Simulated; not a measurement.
# Eu2F4, PBE: a self-consistent calculation at fixed positions

Program: an electronic-structure code (development build), plane waves with its own PAW datasets. The cell is a known structure type with other elements put in, at an estimated volume. It was generated, and needn't be a real material.

## Input

Lengths are in Å, energies in eV and positions fractional. Keys for the starting density, mixing and convergence are left out.

```yaml
crystal:
  lattice:
    - [2.90745648, 2.90745648, 0.0]
    - [-2.90745648, 2.90745648, 0.0]
    - [0.0, 0.0, 5.81491296]
  atoms:
    - { symbol: Eu, position: [0.0, 0.0, 0.0], spin: 7.0 }
    - { symbol: Eu, position: [0.5, 0.5, 0.5], spin: 7.0 }
    - { symbol: F, position: [0.5, 0.0, 0.25] }
    - { symbol: F, position: [0.0, 0.5, 0.75] }
    - { symbol: F, position: [0.5, 0.0, 0.75] }
    - { symbol: F, position: [0.0, 0.5, 0.25] }
kpoints:
  mp_grid: { grid: [5, 5, 3], shift: [0.0, 0.0, 0.0] }
magnetization:
  spin_polarized: true
scf:
  occupations: { method: fermi_dirac, width: 0.0137 }
hamiltonian:
  pseudopotentials: { kind: paw }
  xc: pbe
basis:
  ecutwfc: 420
```

## Result

- Free energy: -20777.8767 eV per cell, -3462.9795 eV per atom (its zero depends on the PAW datasets)
- Energy extrapolated to zero smearing: -20777.8763 eV per cell
- Valence electrons: 62
- k-points at the start of the run: 12
- Spin: collinear
- Total spin moment of the cell: about 14.0 μB

Electrons near each atom are the smooth valence density's integral over a sphere (radii in Å: Eu 1.40, F 0.96). The spheres may overlap, only waves up to 11 Å⁻¹ are summed, and the values aren't ionic charges. The spin moments are the program's own, from other spheres that don't overlap.

| Atom | Electrons | Spin moment, μB |
|---|---|---|
| Eu 1 | 14.85 | 6.74 |
| Eu 2 | 14.85 | 6.74 |
| F 3 | 6.72 | 0.00 |
| F 4 | 6.72 | 0.00 |
| F 5 | 6.72 | 0.00 |
| F 6 | 6.72 | 0.00 |

Long-wave Fourier components of the smooth valence density, as its integral over the cell times exp(-iG·r), in electrons:

| h k l | d, Å | Re | Im |
|---|---|---|---|
| 0 1 1 | 3.357 | 21.6 | 0.00 |
| 0 1 -1 | 3.357 | 21.6 | 0.00 |
| 1 0 1 | 3.357 | 21.6 | 0.00 |
| 1 0 -1 | 3.357 | 21.6 | 0.00 |
| 0 0 2 | 2.908 | -2.62 | 0.00 |
| 1 1 0 | 2.908 | -2.62 | 0.00 |
| 1 -1 0 | 2.908 | -2.62 | 0.00 |
| 0 2 0 | 2.056 | 29.2 | 0.00 |
| 1 1 2 | 2.056 | 29.2 | 0.00 |
| 1 1 -2 | 2.056 | 29.2 | 0.00 |
| 1 -1 2 | 2.056 | 29.2 | 0.00 |
| 1 -1 -2 | 2.056 | 29.2 | 0.00 |
| 2 0 0 | 2.056 | 29.2 | 0.00 |
| 0 1 3 | 1.753 | 9.58 | 0.00 |

This state isn't known to be the ground state.
